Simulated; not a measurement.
# AuPdTe2Cl6, r2SCAN: a self-consistent calculation at fixed positions

Program: an electronic-structure code (development build), plane waves with its own PAW datasets. The cell is a known structure type with other elements put in, at an estimated volume. It was generated, and needn't be a real material.

## Input

Lengths are in Å, energies in eV and positions fractional. Keys for the starting density, mixing and convergence are left out.

```yaml
crystal:
  lattice:
    - [0.0, 7.01027705, 0.0]
    - [7.01027705, 0.0, 0.0]
    - [3.50513902, 3.50513902, -5.22921061]
  atoms:
    - { symbol: Au, position: [0.0, 0.0, 0.0] }
    - { symbol: Pd, position: [0.5, 0.5, 0.0] }
    - { symbol: Te, position: [0.75, 0.25, 0.5] }
    - { symbol: Te, position: [0.25, 0.75, 0.5] }
    - { symbol: Cl, position: [0.285, 0.285, 0.43] }
    - { symbol: Cl, position: [0.715, 0.715, 0.57] }
    - { symbol: Cl, position: [0.22, 0.22, 0.0] }
    - { symbol: Cl, position: [0.22, 0.78, 0.0] }
    - { symbol: Cl, position: [0.78, 0.78, 0.0] }
    - { symbol: Cl, position: [0.78, 0.22, 0.0] }
kpoints:
  mp_grid: { grid: [3, 3, 4], shift: [0.0, 0.0, 0.0] }
magnetization:
  spin_polarized: false
scf:
  occupations: { method: fermi_dirac }
  lower_state_search: "off"
hamiltonian:
  pseudopotentials: { kind: paw }
  xc: r2scan
basis:
  ecutwfc: 500
```

## Result

- Free energy: -40638.6039 eV per cell, -4063.8604 eV per atom (its zero depends on the PAW datasets)
- Energy extrapolated to zero smearing: -40638.3969 eV per cell
- Valence electrons: 111
- k-points at the start of the run: 14
- Spin: not polarised

Electrons near each atom are the smooth valence density's integral over a sphere (radii in Å: Au 1.40, Pd 1.40, Te 1.40, Cl 1.28). The spheres may overlap, only waves up to 11 Å⁻¹ are summed, and the values aren't ionic charges.

| Atom | Electrons |
|---|---|
| Au 1 | 18.45 |
| Pd 2 | 17.23 |
| Te 3 | 13.70 |
| Te 4 | 13.70 |
| Cl 5 | 6.20 |
| Cl 6 | 6.20 |
| Cl 7 | 6.32 |
| Cl 8 | 6.32 |
| Cl 9 | 6.32 |
| Cl 10 | 6.32 |

Long-wave Fourier components of the smooth valence density, as its integral over the cell times exp(-iG·r), in electrons:

| h k l | d, Å | Re | Im |
|---|---|---|---|
| 0 1 0 | 5.823 | 2.40 | 0.00 |
| 0 1 1 | 5.823 | 2.40 | 0.00 |
| 1 0 0 | 5.823 | 2.40 | 0.00 |
| 1 0 1 | 5.823 | 2.40 | 0.00 |
| 0 0 1 | 5.229 | 17.4 | 0.00 |
| 1 1 1 | 4.957 | 16.8 | 0.00 |
| 1 -1 0 | 4.957 | 16.8 | 0.00 |
| 1 1 0 | 3.598 | 40.4 | 0.00 |
| 1 1 2 | 3.598 | 40.3 | 0.00 |
| 1 -1 1 | 3.598 | 40.4 | 0.00 |
| 1 -1 -1 | 3.598 | 40.4 | 0.00 |
| 0 2 1 | 3.505 | 39.6 | 0.00 |
| 2 0 1 | 3.505 | 39.6 | 0.00 |
| 0 1 2 | 3.122 | 7.27 | 0.00 |

This state isn't known to be the ground state.
